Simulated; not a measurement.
# Ca4H4Br4, LDA: a self-consistent calculation at fixed positions

Program: an electronic-structure code (development build), plane waves with its own PAW datasets. The cell is strained, with displaced atoms. It was generated, and needn't be a real material.

## Input

Lengths are in Å, energies in eV and positions fractional. Keys for the starting density, mixing and convergence are left out.

```yaml
crystal:
  lattice:
    - [7.930567, 0.005578, -0.062153]
    - [0.002789, 3.834005, -0.032183]
    - [3.90156, -0.063203, 8.002301]
  atoms:
    - { symbol: Ca, position: [0.442687, 0.519834, 0.134937] }
    - { symbol: Ca, position: [0.933044, 0.471208, 0.137895] }
    - { symbol: Ca, position: [0.301127, 0.970594, 0.883556] }
    - { symbol: Ca, position: [0.803688, 0.984942, 0.85913] }
    - { symbol: H, position: [0.991795, 0.000816, 0.995222] }
    - { symbol: H, position: [0.494865, 0.004253, 0.017333] }
    - { symbol: H, position: [0.258014, 0.499586, 0.992703] }
    - { symbol: H, position: [0.720483, 0.468384, 0.011029] }
    - { symbol: Br, position: [0.185069, 0.491026, 0.678693] }
    - { symbol: Br, position: [0.674992, 0.502318, 0.676792] }
    - { symbol: Br, position: [0.101864, 0.025691, 0.323881] }
    - { symbol: Br, position: [0.578668, 0.996089, 0.319582] }
kpoints:
  mp_grid: { grid: [3, 5, 3], shift: [0.0, 0.5, 0.5] }
magnetization:
  spin_polarized: false
scf:
  occupations: { method: cold, width: 0.0144 }
  lower_state_search: "off"
hamiltonian:
  pseudopotentials: { kind: paw }
  xc: lda
basis:
  ecutwfc: 420
```

## Result

- Free energy: -17944.0190 eV per cell, -1495.3349 eV per atom (its zero depends on the PAW datasets)
- Energy extrapolated to zero smearing: -17944.0190 eV per cell
- Valence electrons: 72
- k-points at the start of the run: 23
- Spin: not polarised

Electrons near each atom are the smooth valence density's integral over a sphere (radii in Å: Ca 1.40, H 0.66, Br 1.40). The spheres may overlap, only waves up to 11 Å⁻¹ are summed, and the values aren't ionic charges.

| Atom | Electrons |
|---|---|
| Ca 1 | 8.56 |
| Ca 2 | 8.43 |
| Ca 3 | 8.51 |
| Ca 4 | 8.46 |
| H 5 | 0.67 |
| H 6 | 0.68 |
| H 7 | 0.68 |
| H 8 | 0.68 |
| Br 9 | 6.04 |
| Br 10 | 6.06 |
| Br 11 | 6.04 |
| Br 12 | 6.06 |

Long-wave Fourier components of the smooth valence density, as its integral over the cell times exp(-iG·r), in electrons:

| h k l | d, Å | Re | Im |
|---|---|---|---|
| 0 0 1 | 8.032 | 17.0 | -0.73 |
| 1 0 0 | 7.155 | -1.17 | -0.49 |
| 1 0 1 | 7.067 | -1.22 | 0.56 |
| 1 0 -1 | 4.470 | 0.18 | -0.94 |
| 1 0 2 | 4.405 | 0.59 | -1.14 |
| 0 0 2 | 4.016 | -9.54 | -0.29 |
| 2 0 1 | 3.965 | -0.01 | -5.17 |
| 0 1 0 | 3.834 | -0.02 | 0.56 |
| 2 0 0 | 3.578 | -2.70 | 3.88 |
| 2 0 2 | 3.533 | 2.08 | -6.64 |
| 0 1 -1 | 3.482 | 2.31 | -3.91 |
| 0 1 1 | 3.438 | -1.35 | 6.17 |
| 1 1 0 | 3.391 | 1.19 | -3.01 |
| 1 -1 1 | 3.378 | -0.93 | 1.34 |

This state isn't known to be the ground state.
